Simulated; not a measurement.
# Ge6Co2, a composed functional: a self-consistent calculation at fixed positions

Program: an electronic-structure code (development build), plane waves with its own PAW datasets. The cell is a known structure type with other elements put in, then strained and with its atoms displaced. It was generated, and needn't be a real material.

## Input

Lengths are in Å, energies in eV and positions fractional. Keys for the starting density, mixing and convergence are left out.

```yaml
crystal:
  lattice:
    - [4.465876, -0.002862, 0.002818]
    - [-2.235416, 3.881392, -0.011329]
    - [0.004289, -0.017433, 6.798624]
  atoms:
    - { symbol: Ge, position: [0.852035, 0.176594, 0.074204] }
    - { symbol: Ge, position: [0.650597, 0.867148, 0.588042] }
    - { symbol: Ge, position: [0.797591, 0.631023, 0.070408] }
    - { symbol: Ge, position: [0.206257, 0.791138, 0.582116] }
    - { symbol: Ge, position: [0.340563, 0.156533, 0.088369] }
    - { symbol: Ge, position: [0.181226, 0.33462, 0.595568] }
    - { symbol: Co, position: [0.379667, 0.651273, 0.251841] }
    - { symbol: Co, position: [0.698204, 0.325774, 0.749904] }
kpoints:
  mp_grid: { grid: [5, 5, 3], shift: [0.5, 0.5, 0.5] }
magnetization:
  spin_polarized: false
scf:
  occupations: { method: fermi_dirac, width: 0.047 }
  lower_state_search: "off"
hamiltonian:
  pseudopotentials: { kind: paw }
  xc: { exchange: r2scan, correlation: pbesol }
basis:
  ecutwfc: 500
```

## Result

- Free energy: -36107.4602 eV per cell, -4513.4325 eV per atom (its zero depends on the PAW datasets)
- Energy extrapolated to zero smearing: -36107.4376 eV per cell
- Valence electrons: 118
- k-points at the start of the run: 38
- Spin: not polarised

Electrons near each atom are the smooth valence density's integral over a sphere (radii in Å: Ge 1.40, Co 1.39). The spheres may overlap, only waves up to 11 Å⁻¹ are summed, and the values aren't ionic charges.

| Atom | Electrons |
|---|---|
| Ge 1 | 13.84 |
| Ge 2 | 14.35 |
| Ge 3 | 13.97 |
| Ge 4 | 14.51 |
| Ge 5 | 13.89 |
| Ge 6 | 13.99 |
| Co 7 | 17.04 |
| Co 8 | 17.17 |

Long-wave Fourier components of the smooth valence density, as its integral over the cell times exp(-iG·r), in electrons:

| h k l | d, Å | Re | Im |
|---|---|---|---|
| 0 0 1 | 6.799 | 1.09 | 2.29 |
| 0 1 0 | 3.880 | -6.61 | -2.68 |
| 1 -1 0 | 3.873 | -7.71 | 8.27 |
| 1 0 0 | 3.869 | -9.78 | 2.14 |
| 0 0 2 | 3.399 | 4.13 | -52.9 |
| 0 1 -1 | 3.377 | -14.6 | -18.3 |
| 1 -1 1 | 3.370 | 15.8 | -28.9 |
| 1 0 -1 | 3.364 | 15.5 | 13.3 |
| 0 1 1 | 3.362 | 12.3 | -15.1 |
| 1 0 1 | 3.360 | -9.88 | 23.2 |
| 1 -1 -1 | 3.360 | -5.57 | -9.21 |
| 0 1 -2 | 2.563 | 17.0 | 7.60 |
| 1 -1 2 | 2.559 | 13.9 | -5.85 |
| 1 0 -2 | 2.555 | 17.7 | 2.08 |

This state isn't known to be the ground state.
